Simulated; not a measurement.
# LiPtTl2, a composed functional: a self-consistent calculation at fixed positions

Program: an electronic-structure code (development build), plane waves with its own PAW datasets. The cell is a known structure type with other elements put in, at an estimated volume. It was generated, and needn't be a real material.

## Input

Lengths are in Å, energies in eV and positions fractional. Keys for the starting density, mixing and convergence are left out.

```yaml
crystal:
  lattice:
    - [1.860276, 3.222091, 0.0]
    - [-1.860276, 3.222091, 0.0]
    - [0.0, -2.14806, 6.190616]
  atoms:
    - { symbol: Li, position: [0.0, 0.0, 0.0] }
    - { symbol: Pt, position: [0.5, 0.5, 0.5] }
    - { symbol: Tl, position: [0.2397, 0.2397, 0.7191] }
    - { symbol: Tl, position: [0.7603, 0.7603, 0.2809] }
kpoints:
  mp_grid: { grid: [6, 6, 3], shift: [0.5, 0.5, 0.5] }
magnetization:
  spin_polarized: false
scf:
  occupations: { method: fermi_dirac }
  lower_state_search: "off"
hamiltonian:
  pseudopotentials: { kind: paw }
  xc: { exchange: { b88: 0.65, rpbe: 0.35 }, correlation: lyp }
basis:
  ecutwfc: 420
```

## Result

- Free energy: -35667.3136 eV per cell, -8916.8284 eV per atom (its zero depends on the PAW datasets)
- Energy extrapolated to zero smearing: -35667.2920 eV per cell
- Valence electrons: 47
- k-points at the start of the run: 33
- Spin: not polarised

Electrons near each atom are the smooth valence density's integral over a sphere (radii in Å: Li 1.40, Pt 1.40, Tl 1.40). The spheres may overlap, only waves up to 11 Å⁻¹ are summed, and the values aren't ionic charges.

| Atom | Electrons |
|---|---|
| Li 1 | 2.76 |
| Pt 2 | 17.55 |
| Tl 3 | 11.69 |
| Tl 4 | 11.69 |

Long-wave Fourier components of the smooth valence density, as its integral over the cell times exp(-iG·r), in electrons:

| h k l | d, Å | Re | Im |
|---|---|---|---|
| 0 0 1 | 6.191 | -17.5 | 0.00 |
| 0 1 0 | 3.175 | -8.74 | 0.00 |
| 1 1 -1 | 3.175 | -8.73 | 0.00 |
| 1 0 0 | 3.175 | -8.74 | 0.00 |
| 0 0 2 | 3.095 | -0.19 | 0.00 |
| 0 1 -1 | 3.044 | -0.99 | 0.00 |
| 1 0 -1 | 3.044 | -0.99 | 0.00 |
| 1 1 0 | 3.044 | -1.01 | 0.00 |
| 0 1 1 | 2.647 | 22.8 | 0.00 |
| 1 0 1 | 2.647 | 22.8 | 0.00 |
| 1 1 -2 | 2.647 | 22.8 | 0.00 |
| 0 1 -2 | 2.434 | -3.72 | 0.00 |
| 1 0 -2 | 2.434 | -3.72 | 0.00 |
| 1 1 1 | 2.434 | -3.71 | 0.00 |

This state isn't known to be the ground state.
